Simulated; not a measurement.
# Al4Zr4, a composed functional: a self-consistent calculation at fixed positions

Program: an electronic-structure code (development build), plane waves with its own PAW datasets. The cell is a known structure type with other elements put in, then strained and with its atoms displaced. It was generated, and needn't be a real material.

## Input

Lengths are in Å, energies in eV and positions fractional. Keys for the starting density, mixing and convergence are left out.

```yaml
crystal:
  lattice:
    - [6.66906, -0.018979, 0.026062]
    - [-0.014465, 5.011053, -0.025888]
    - [-3.118893, -0.053035, 12.058681]
  atoms:
    - { symbol: Al, position: [0.724184, 0.07305, 0.432435] }
    - { symbol: Al, position: [0.314965, 0.597722, 0.102057] }
    - { symbol: Al, position: [0.278916, 0.885211, 0.606074] }
    - { symbol: Al, position: [0.599396, 0.420231, 0.888436] }
    - { symbol: Zr, position: [0.151497, 0.157261, 0.843618] }
    - { symbol: Zr, position: [0.824, 0.704896, 0.629341] }
    - { symbol: Zr, position: [0.817418, 0.810331, 0.150525] }
    - { symbol: Zr, position: [0.163824, 0.363541, 0.358329] }
kpoints:
  mp_grid: { grid: [3, 4, 2], shift: [0.0, 0.0, 0.0] }
magnetization:
  spin_polarized: false
scf:
  occupations: { method: gaussian, width: 0.1949 }
  lower_state_search: "off"
hamiltonian:
  pseudopotentials: { kind: paw }
  xc: { exchange: slater, correlation: lda }
basis:
  ecutwfc: 420
```

## Result

- Free energy: -18340.6967 eV per cell, -2292.5871 eV per atom (its zero depends on the PAW datasets)
- Energy extrapolated to zero smearing: -18340.4977 eV per cell
- Valence electrons: 60
- k-points at the start of the run: 14
- Spin: not polarised

Electrons near each atom are the smooth valence density's integral over a sphere (radii in Å: Al 1.40, Zr 1.40). The spheres may overlap, only waves up to 11 Å⁻¹ are summed, and the values aren't ionic charges.

| Atom | Electrons |
|---|---|
| Al 1 | 1.59 |
| Al 2 | 1.53 |
| Al 3 | 1.56 |
| Al 4 | 1.55 |
| Zr 5 | 9.63 |
| Zr 6 | 9.66 |
| Zr 7 | 9.61 |
| Zr 8 | 9.60 |

Long-wave Fourier components of the smooth valence density, as its integral over the cell times exp(-iG·r), in electrons:

| h k l | d, Å | Re | Im |
|---|---|---|---|
| 0 0 1 | 12.070 | -2.38 | 0.35 |
| 1 0 0 | 6.463 | 16.2 | 0.66 |
| 1 0 -1 | 6.391 | -3.34 | -0.89 |
| 0 0 2 | 6.035 | -6.76 | -0.89 |
| 1 0 1 | 5.190 | -0.68 | -0.65 |
| 1 0 -2 | 5.080 | -29.6 | 0.73 |
| 0 1 0 | 5.011 | -0.19 | 3.22 |
| 0 1 -1 | 4.645 | 3.87 | -5.02 |
| 0 1 1 | 4.611 | 6.86 | 3.05 |
| 0 0 3 | 4.023 | -3.01 | 0.62 |
| 1 -1 0 | 3.976 | 21.6 | 2.18 |
| 1 0 2 | 3.951 | 17.5 | 2.62 |
| 1 -1 -1 | 3.948 | -6.09 | -3.87 |
| 1 1 0 | 3.945 | -19.9 | 1.69 |

This state isn't known to be the ground state.
